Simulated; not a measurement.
# VRb2Cl6, r2SCAN: a self-consistent calculation at fixed positions

Program: an electronic-structure code (development build), plane waves with its own PAW datasets. The cell is a known structure type with other elements put in, at an estimated volume. It was generated, and needn't be a real material.

## Input

Lengths are in Å, energies in eV and positions fractional. Keys for the starting density, mixing and convergence are left out.

```yaml
crystal:
  lattice:
    - [0.0, 4.92368367, 4.92368367]
    - [4.92368367, 0.0, 4.92368367]
    - [4.92368367, 4.92368367, 0.0]
  atoms:
    - { symbol: V, position: [0.0, 0.0, 0.0] }
    - { symbol: Rb, position: [0.25, 0.25, 0.25] }
    - { symbol: Rb, position: [0.75, 0.75, 0.75] }
    - { symbol: Cl, position: [0.76, 0.24, 0.24] }
    - { symbol: Cl, position: [0.24, 0.76, 0.24] }
    - { symbol: Cl, position: [0.24, 0.76, 0.76] }
    - { symbol: Cl, position: [0.76, 0.24, 0.76] }
    - { symbol: Cl, position: [0.24, 0.24, 0.76] }
    - { symbol: Cl, position: [0.76, 0.76, 0.24] }
kpoints:
  mp_grid: { grid: [3, 3, 3], shift: [0.0, 0.0, 0.0] }
magnetization:
  spin_polarized: false
scf:
  occupations: { method: fermi_dirac }
  lower_state_search: "off"
hamiltonian:
  pseudopotentials: { kind: paw }
  xc: r2scan
basis:
  ecutwfc: 500
```

## Result

- Free energy: -15990.4926 eV per cell, -1776.7214 eV per atom (its zero depends on the PAW datasets)
- Energy extrapolated to zero smearing: -15990.3705 eV per cell
- Valence electrons: 73
- k-points at the start of the run: 4
- Spin: not polarised

Electrons near each atom are the smooth valence density's integral over a sphere (radii in Å: V 1.40, Rb 1.40, Cl 1.28). The spheres may overlap, only waves up to 11 Å⁻¹ are summed, and the values aren't ionic charges.

| Atom | Electrons |
|---|---|
| V 1 | 12.09 |
| Rb 2 | 7.45 |
| Rb 3 | 7.45 |
| Cl 4 | 6.22 |
| Cl 5 | 6.22 |
| Cl 6 | 6.22 |
| Cl 7 | 6.22 |
| Cl 8 | 6.22 |
| Cl 9 | 6.22 |

Long-wave Fourier components of the smooth valence density, as its integral over the cell times exp(-iG·r), in electrons:

| h k l | d, Å | Re | Im |
|---|---|---|---|
| 0 0 1 | 5.685 | 13.2 | 0.00 |
| 0 1 0 | 5.685 | 13.2 | 0.00 |
| 1 0 0 | 5.685 | 13.2 | 0.00 |
| 1 1 1 | 5.685 | 13.2 | 0.00 |
| 0 1 1 | 4.924 | 8.67 | 0.00 |
| 1 0 1 | 4.924 | 8.67 | 0.00 |
| 1 1 0 | 4.924 | 8.67 | 0.00 |
| 1 2 1 | 3.482 | 10.4 | 0.00 |
| 2 1 1 | 3.482 | 10.4 | 0.00 |
| 0 1 -1 | 3.482 | 10.4 | 0.00 |
| 1 0 -1 | 3.482 | 10.4 | 0.00 |
| 1 1 2 | 3.482 | 10.4 | 0.00 |
| 1 -1 0 | 3.482 | 10.4 | 0.00 |
| 0 1 2 | 2.969 | 7.62 | 0.00 |

This state isn't known to be the ground state.
